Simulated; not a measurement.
# Pb4, r2SCAN0: a self-consistent calculation at fixed positions

Program: an electronic-structure code (development build), plane waves with its own PAW datasets. The cell is a known structure type with other elements put in, then strained and with its atoms displaced. It was generated, and needn't be a real material.

## Input

Lengths are in Å, energies in eV and positions fractional. Keys for the starting density, mixing and convergence are left out.

```yaml
crystal:
  lattice:
    - [1.75767, 3.047173, -0.00069]
    - [-1.777709, 3.058743, -0.007667]
    - [0.022592, -0.015624, 11.344528]
  atoms:
    - { symbol: Pb, position: [0.972586, 0.015132, 0.988675] }
    - { symbol: Pb, position: [0.036121, 0.969899, 0.498856] }
    - { symbol: Pb, position: [0.309753, 0.357669, 0.751453] }
    - { symbol: Pb, position: [0.630867, 0.681752, 0.243185] }
kpoints:
  mp_grid: { grid: [4, 4, 1], shift: [0, 0, 0] }
magnetization:
  spin_polarized: false
scf:
  occupations: { method: fermi_dirac }
hamiltonian:
  pseudopotentials: { kind: paw }
  xc: r2scan0
basis:
  ecutwfc: 500
```

## Result

The hybrid ran on the mesh above. Its free energy and density were then corrected to a 6×6×2 mesh, by adding the change that an r2SCAN run showed between the two meshes.

- Free energy: -47673.1051 eV per cell, -11918.2763 eV per atom (its zero depends on the PAW datasets)
- Valence electrons: 56
- k-points at the start of the run: 10
- Spin: not polarised

Electrons near each atom are the smooth valence density's integral over a sphere (radii in Å: Pb 1.40). The spheres may overlap, only waves up to 11 Å⁻¹ are summed, and the values aren't ionic charges.

| Atom | Electrons |
|---|---|
| Pb 1 | 11.96 |
| Pb 2 | 11.94 |
| Pb 3 | 11.96 |
| Pb 4 | 11.94 |

Long-wave Fourier components of the smooth valence density, as its integral over the cell times exp(-iG·r), in electrons:

| h k l | d, Å | Re | Im |
|---|---|---|---|
| 0 0 1 | 11.344 | 0.66 | 0.86 |
| 0 0 2 | 5.672 | -0.09 | 1.02 |
| 0 0 3 | 3.781 | -1.63 | 1.66 |
| 0 1 0 | 3.068 | 7.16 | 1.70 |
| 1 1 0 | 3.053 | 8.50 | -0.12 |
| 1 0 0 | 3.051 | 6.94 | -1.93 |
| 0 1 -1 | 2.965 | -12.6 | -0.77 |
| 0 1 1 | 2.958 | 12.4 | -2.94 |
| 1 1 -1 | 2.950 | 13.0 | 0.97 |
| 1 0 1 | 2.948 | 11.9 | 5.83 |
| 1 1 1 | 2.946 | -13.3 | 0.25 |
| 1 0 -1 | 2.945 | -12.2 | 0.31 |
| 0 0 4 | 2.836 | 27.7 | 3.11 |
| 0 1 -2 | 2.704 | 19.3 | -1.41 |

This state isn't known to be the ground state.
